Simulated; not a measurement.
# Au2Br6Ni2, r2SCAN: a self-consistent calculation at fixed positions

Program: an electronic-structure code (development build), plane waves with its own PAW datasets. The cell is a known structure type with other elements put in, at an estimated volume. It was generated, and needn't be a real material.

## Input

Lengths are in Å, energies in eV and positions fractional. Keys for the starting density, mixing and convergence are left out.

```yaml
crystal:
  lattice:
    - [0.0, 7.043464, 0.0]
    - [7.043464, 0.0, 0.0]
    - [3.521732, 3.521732, -5.13241]
  atoms:
    - { symbol: Au, position: [0.0, 0.0, 0.0] }
    - { symbol: Au, position: [0.5, 0.5, 0.0] }
    - { symbol: Br, position: [0.222, 0.222, 0.0] }
    - { symbol: Br, position: [0.222, 0.778, 0.0] }
    - { symbol: Br, position: [0.778, 0.778, 0.0] }
    - { symbol: Br, position: [0.778, 0.222, 0.0] }
    - { symbol: Br, position: [0.7122, 0.7122, 0.5756] }
    - { symbol: Br, position: [0.2878, 0.2878, 0.4244] }
    - { symbol: Ni, position: [0.75, 0.25, 0.5] }
    - { symbol: Ni, position: [0.25, 0.75, 0.5] }
kpoints:
  mp_grid: { grid: [3, 3, 4], shift: [0.0, 0.0, 0.5] }
magnetization:
  spin_polarized: false
scf:
  occupations: { method: fermi_dirac }
  lower_state_search: "off"
hamiltonian:
  pseudopotentials: { kind: paw }
  xc: r2scan
basis:
  ecutwfc: 500
```

## Result

- Free energy: -54765.5079 eV per cell, -5476.5508 eV per atom (its zero depends on the PAW datasets)
- Energy extrapolated to zero smearing: -54765.1995 eV per cell
- Valence electrons: 116
- k-points at the start of the run: 12
- Spin: not polarised

Electrons near each atom are the smooth valence density's integral over a sphere (radii in Å: Au 1.40, Br 1.40, Ni 1.38). The spheres may overlap, only waves up to 11 Å⁻¹ are summed, and the values aren't ionic charges.

| Atom | Electrons |
|---|---|
| Au 1 | 18.78 |
| Au 2 | 18.43 |
| Br 3 | 6.40 |
| Br 4 | 6.40 |
| Br 5 | 6.40 |
| Br 6 | 6.40 |
| Br 7 | 6.44 |
| Br 8 | 6.44 |
| Ni 9 | 16.67 |
| Ni 10 | 16.67 |

Long-wave Fourier components of the smooth valence density, as its integral over the cell times exp(-iG·r), in electrons:

| h k l | d, Å | Re | Im |
|---|---|---|---|
| 0 1 0 | 5.808 | 1.18 | 0.00 |
| 0 1 1 | 5.808 | 1.18 | 0.00 |
| 1 0 0 | 5.808 | 1.18 | 0.00 |
| 1 0 1 | 5.808 | 1.18 | 0.00 |
| 0 0 1 | 5.132 | 11.1 | 0.00 |
| 1 1 1 | 4.981 | 10.2 | 0.00 |
| 1 -1 0 | 4.981 | 10.2 | 0.00 |
| 1 1 0 | 3.574 | 49.3 | 0.00 |
| 1 1 2 | 3.574 | 49.3 | 0.00 |
| 1 -1 1 | 3.574 | 49.3 | 0.00 |
| 1 -1 -1 | 3.574 | 49.3 | 0.00 |
| 0 2 1 | 3.522 | 48.7 | 0.00 |
| 2 0 1 | 3.522 | 48.7 | 0.00 |
| 0 1 2 | 3.078 | 5.90 | 0.00 |

This state isn't known to be the ground state.
